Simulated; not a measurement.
# F6Rb2Cu, a composed functional: a self-consistent calculation at fixed positions

Program: an electronic-structure code (development build), plane waves with its own PAW datasets. The cell is a known structure type with other elements put in, then strained and with its atoms displaced. It was generated, and needn't be a real material.

## Input

Lengths are in Å, energies in eV and positions fractional. Keys for the starting density, mixing and convergence are left out.

```yaml
crystal:
  lattice:
    - [-3.097253, 3.143415, 4.408045]
    - [3.139593, -3.220852, 4.492797]
    - [3.107156, 3.230755, -4.462838]
  atoms:
    - { symbol: F, position: [0.205415, 0.191224, 0.002844] }
    - { symbol: F, position: [0.787597, 0.79435, 0.991209] }
    - { symbol: F, position: [0.189751, 0.18548, 0.377224] }
    - { symbol: F, position: [0.200937, 0.79827, 0.019364] }
    - { symbol: F, position: [0.818883, 0.801011, 0.608449] }
    - { symbol: F, position: [0.80235, 0.185304, 0.001577] }
    - { symbol: Rb, position: [0.729276, 0.247505, 0.484484] }
    - { symbol: Rb, position: [0.257667, 0.758562, 0.505609] }
    - { symbol: Cu, position: [0.002869, 0.002339, 0.997501] }
kpoints:
  mp_grid: { grid: [4, 4, 4], shift: [0.0, 0.5, 0.0] }
magnetization:
  spin_polarized: false
scf:
  occupations: { method: cold, width: 0.0353 }
  lower_state_search: "off"
hamiltonian:
  pseudopotentials: { kind: paw }
  xc: { exchange: { pbe: 0.48, rpw86: 0.52 }, correlation: pbesol }
basis:
  ecutwfc: 420
```

## Result

- Free energy: -18113.0086 eV per cell, -2012.5565 eV per atom (its zero depends on the PAW datasets)
- Energy extrapolated to zero smearing: -18113.0076 eV per cell
- Valence electrons: 79
- k-points at the start of the run: 32
- Spin: not polarised

Electrons near each atom are the smooth valence density's integral over a sphere (radii in Å: F 0.96, Rb 1.40, Cu 1.40). The spheres may overlap, only waves up to 11 Å⁻¹ are summed, and the values aren't ionic charges.

| Atom | Electrons |
|---|---|
| F 1 | 6.72 |
| F 2 | 6.65 |
| F 3 | 6.72 |
| F 4 | 6.67 |
| F 5 | 6.70 |
| F 6 | 6.72 |
| Rb 7 | 7.41 |
| Rb 8 | 7.41 |
| Cu 9 | 21.69 |

Long-wave Fourier components of the smooth valence density, as its integral over the cell times exp(-iG·r), in electrons:

| h k l | d, Å | Re | Im |
|---|---|---|---|
| 0 1 -1 | 5.225 | 30.3 | 0.07 |
| 1 0 0 | 5.140 | 28.1 | -0.44 |
| 0 1 0 | 5.136 | 30.5 | 0.42 |
| 1 0 -1 | 5.090 | 29.6 | -0.58 |
| 0 0 1 | 4.468 | 20.0 | -1.14 |
| 1 -1 0 | 4.454 | 19.5 | -1.34 |
| 1 1 -1 | 4.450 | 19.0 | -0.20 |
| 1 -1 1 | 3.187 | 17.4 | 2.32 |
| 0 2 -1 | 3.178 | 17.1 | -2.97 |
| 1 1 -2 | 3.161 | 16.7 | 1.02 |
| 1 1 0 | 3.145 | 17.0 | -0.57 |
| 1 -1 -1 | 3.123 | 17.4 | 0.47 |
| 2 0 -1 | 3.119 | 16.0 | -2.03 |
| 1 -2 1 | 2.717 | 12.8 | 1.36 |

This state isn't known to be the ground state.
